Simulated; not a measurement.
# NiSc, r2SCAN +U: a self-consistent calculation at fixed positions

Program: an electronic-structure code (development build), plane waves with its own PAW datasets. The cell is a known structure type with other elements put in, at an estimated volume. It was generated, and needn't be a real material.

## Input

Lengths are in Å, energies in eV and positions fractional. Keys for the starting density, mixing and convergence are left out.

```yaml
crystal:
  lattice:
    - [3.120839, 0.0, 0.0]
    - [0.0, 3.120839, 0.0]
    - [0.0, 0.0, 3.120839]
  atoms:
    - { symbol: Ni, position: [0.5, 0.5, 0.5] }
    - { symbol: Sc, position: [0.0, 0.0, 0.0] }
kpoints:
  mp_grid: { grid: [6, 6, 6], shift: [0.0, 0.0, 0.0] }
magnetization:
  spin_polarized: false
scf:
  occupations: { method: fermi_dirac }
  lower_state_search: "off"
hamiltonian:
  pseudopotentials: { kind: paw }
  xc: r2scan
  hubbard:
    projectors: all-electron-ortho-atomic
    sites: [{ species: Ni, l: d, u_eff: 6.9 }]
basis:
  ecutwfc: 500
```

## Result

- Free energy: -7983.8455 eV per cell, -3991.9228 eV per atom (its zero depends on the PAW datasets)
- Energy extrapolated to zero smearing: -7983.8321 eV per cell
- Valence electrons: 29
- k-points at the start of the run: 20
- Spin: not polarised

Electrons near each atom are the smooth valence density's integral over a sphere (radii in Å: Ni 1.38, Sc 1.40). The spheres may overlap, only waves up to 11 Å⁻¹ are summed, and the values aren't ionic charges.

| Atom | Electrons |
|---|---|
| Ni 1 | 17.89 |
| Sc 2 | 9.53 |

Eigenvalues of the Hubbard occupation matrices (for one spin):

- Ni 1 3d: 0.88 0.88 0.93 0.93 0.93

Long-wave Fourier components of the smooth valence density, as its integral over the cell times exp(-iG·r), in electrons:

| h k l | d, Å | Re | Im |
|---|---|---|---|
| 0 0 1 | 3.121 | -7.57 | 0.00 |
| 0 1 0 | 3.121 | -7.57 | 0.00 |
| 1 0 0 | 3.121 | -7.57 | 0.00 |
| 0 1 1 | 2.207 | 16.0 | 0.00 |
| 0 1 -1 | 2.207 | 16.0 | 0.00 |
| 1 0 1 | 2.207 | 16.0 | 0.00 |
| 1 0 -1 | 2.207 | 16.0 | 0.00 |
| 1 1 0 | 2.207 | 16.0 | 0.00 |
| 1 -1 0 | 2.207 | 16.0 | 0.00 |
| 1 1 1 | 1.802 | -6.05 | 0.00 |
| 1 1 -1 | 1.802 | -6.05 | 0.00 |
| 1 -1 1 | 1.802 | -6.05 | 0.00 |
| 1 -1 -1 | 1.802 | -6.05 | 0.00 |
| 0 0 2 | 1.560 | 10.9 | 0.00 |

This state isn't known to be the ground state.
